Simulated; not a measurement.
# P2Rb2Mn2, PBEsol: a self-consistent calculation at fixed positions

Program: an electronic-structure code (development build), plane waves with its own PAW datasets. The cell is a known structure type with other elements put in, at an estimated volume. It was generated, and needn't be a real material.

## Input

Lengths are in Å, energies in eV and positions fractional. Keys for the starting density, mixing and convergence are left out.

```yaml
crystal:
  lattice:
    - [4.478912, 0.0, 0.0]
    - [0.0, 4.478912, 0.0]
    - [0.0, 0.0, 8.010163]
  atoms:
    - { symbol: P, position: [0.0, 0.5, 0.178] }
    - { symbol: P, position: [0.5, 0.0, 0.822] }
    - { symbol: Rb, position: [0.0, 0.5, 0.646] }
    - { symbol: Rb, position: [0.5, 0.0, 0.354] }
    - { symbol: Mn, position: [0.0, 0.0, 0.0] }
    - { symbol: Mn, position: [0.5, 0.5, 0.0] }
kpoints:
  mp_grid: { grid: [4, 4, 3], shift: [0.5, 0.5, 0.5] }
magnetization:
  spin_polarized: false
scf:
  occupations: { method: cold, width: 0.0337 }
  lower_state_search: "off"
hamiltonian:
  pseudopotentials: { kind: paw }
  xc: pbesol
basis:
  ecutwfc: 420
```

## Result

- Free energy: -15649.3078 eV per cell, -2608.2180 eV per atom (its zero depends on the PAW datasets)
- Energy extrapolated to zero smearing: -15649.3082 eV per cell
- Valence electrons: 58
- k-points at the start of the run: 6
- Spin: not polarised

Electrons near each atom are the smooth valence density's integral over a sphere (radii in Å: P 1.39, Rb 1.40, Mn 1.40). The spheres may overlap, only waves up to 11 Å⁻¹ are summed, and the values aren't ionic charges.

| Atom | Electrons |
|---|---|
| P 1 | 4.28 |
| P 2 | 4.28 |
| Rb 3 | 7.47 |
| Rb 4 | 7.47 |
| Mn 5 | 14.07 |
| Mn 6 | 14.07 |

Long-wave Fourier components of the smooth valence density, as its integral over the cell times exp(-iG·r), in electrons:

| h k l | d, Å | Re | Im |
|---|---|---|---|
| 0 0 1 | 8.010 | 22.7 | 0.00 |
| 0 0 2 | 4.005 | 17.2 | 0.00 |
| 0 1 1 | 3.909 | 0.00 | -3.64 |
| 0 1 -1 | 3.909 | 0.00 | 3.64 |
| 1 0 1 | 3.909 | 0.00 | 3.64 |
| 1 0 -1 | 3.909 | 0.00 | -3.64 |
| 1 1 0 | 3.167 | 8.49 | 0.00 |
| 1 -1 0 | 3.167 | 8.49 | 0.00 |
| 0 1 2 | 2.986 | 0.00 | 10.6 |
| 0 1 -2 | 2.986 | 0.00 | -10.6 |
| 1 0 2 | 2.986 | 0.00 | -10.6 |
| 1 0 -2 | 2.986 | 0.00 | 10.6 |
| 1 1 1 | 2.945 | 24.1 | 0.00 |
| 1 1 -1 | 2.945 | 24.1 | 0.00 |

This state isn't known to be the ground state.
